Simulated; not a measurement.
# B3As3La8, r2SCAN: a self-consistent calculation at fixed positions

Program: an electronic-structure code (development build), plane waves with its own PAW datasets. The cell is a stack of two films. It was generated, and needn't be a real material.

## Input

Lengths are in Å, energies in eV and positions fractional. Keys for the starting density, mixing and convergence are left out.

```yaml
crystal:
  lattice:
    - [3.661077, 0.012827, 0.024773]
    - [0.856099, -3.39479, 0.035469]
    - [0.226107, -0.288445, 33.193011]
  atoms:
    - { symbol: B, position: [0.247101, 0.698475, 0.029959] }
    - { symbol: B, position: [0.578731, 0.014363, 0.10122] }
    - { symbol: B, position: [0.940838, 0.352158, 0.165796] }
    - { symbol: As, position: [0.587879, 0.037399, 0.046505] }
    - { symbol: As, position: [0.917731, 0.381763, 0.115532] }
    - { symbol: As, position: [0.279164, 0.701522, 0.181334] }
    - { symbol: La, position: [0.609226, 0.667374, 0.262236] }
    - { symbol: La, position: [0.098773, 0.199899, 0.353604] }
    - { symbol: La, position: [0.615063, 0.707404, 0.452716] }
    - { symbol: La, position: [0.124965, 0.145617, 0.547259] }
    - { symbol: La, position: [0.631747, 0.680263, 0.648133] }
    - { symbol: La, position: [0.141733, 0.166047, 0.740527] }
    - { symbol: La, position: [0.650002, 0.675844, 0.834166] }
    - { symbol: La, position: [0.141887, 0.160303, 0.934143] }
kpoints:
  mp_grid: { grid: [5, 5, 1], shift: [0.5, 0.5, 0.0] }
magnetization:
  spin_polarized: false
scf:
  occupations: { method: cold, width: 0.0759 }
  lower_state_search: "off"
hamiltonian:
  pseudopotentials: { kind: paw }
  xc: r2scan
basis:
  ecutwfc: 500
```

## Result

- Free energy: -65173.5168 eV per cell, -4655.2512 eV per atom (its zero depends on the PAW datasets)
- Energy extrapolated to zero smearing: -65173.5176 eV per cell
- Valence electrons: 142
- k-points at the start of the run: 13
- Spin: not polarised

Electrons near each atom are the smooth valence density's integral over a sphere (radii in Å: B 1.15, As 1.40, La 1.40). The spheres may overlap, only waves up to 11 Å⁻¹ are summed, and the values aren't ionic charges.

| Atom | Electrons |
|---|---|
| B 1 | 2.44 |
| B 2 | 2.98 |
| B 3 | 3.30 |
| As 4 | 14.52 |
| As 5 | 14.77 |
| As 6 | 14.22 |
| La 7 | 8.24 |
| La 8 | 8.23 |
| La 9 | 8.21 |
| La 10 | 8.21 |
| La 11 | 8.21 |
| La 12 | 8.23 |
| La 13 | 8.21 |
| La 14 | 8.17 |

Long-wave Fourier components of the smooth valence density, as its integral over the cell times exp(-iG·r), in electrons:

| h k l | d, Å | Re | Im |
|---|---|---|---|
| 0 0 1 | 33.187 | 18.6 | -18.8 |
| 0 0 2 | 16.593 | -0.70 | -23.0 |
| 0 0 3 | 11.062 | -10.9 | -14.0 |
| 0 0 4 | 8.297 | -8.49 | -2.38 |
| 0 0 5 | 6.637 | -4.84 | 0.89 |
| 0 0 6 | 5.531 | 1.49 | -3.20 |
| 0 0 7 | 4.741 | -5.09 | -6.13 |
| 0 0 8 | 4.148 | -11.0 | -5.29 |
| 0 0 9 | 3.687 | -8.47 | -3.37 |
| 1 0 0 | 3.553 | -1.76 | 0.05 |
| 1 0 1 | 3.536 | -3.89 | 2.22 |
| 1 0 -1 | 3.529 | 0.27 | 3.05 |
| 1 0 2 | 3.481 | -0.71 | 5.67 |
| 1 0 -2 | 3.468 | -4.56 | 7.59 |

This state isn't known to be the ground state.
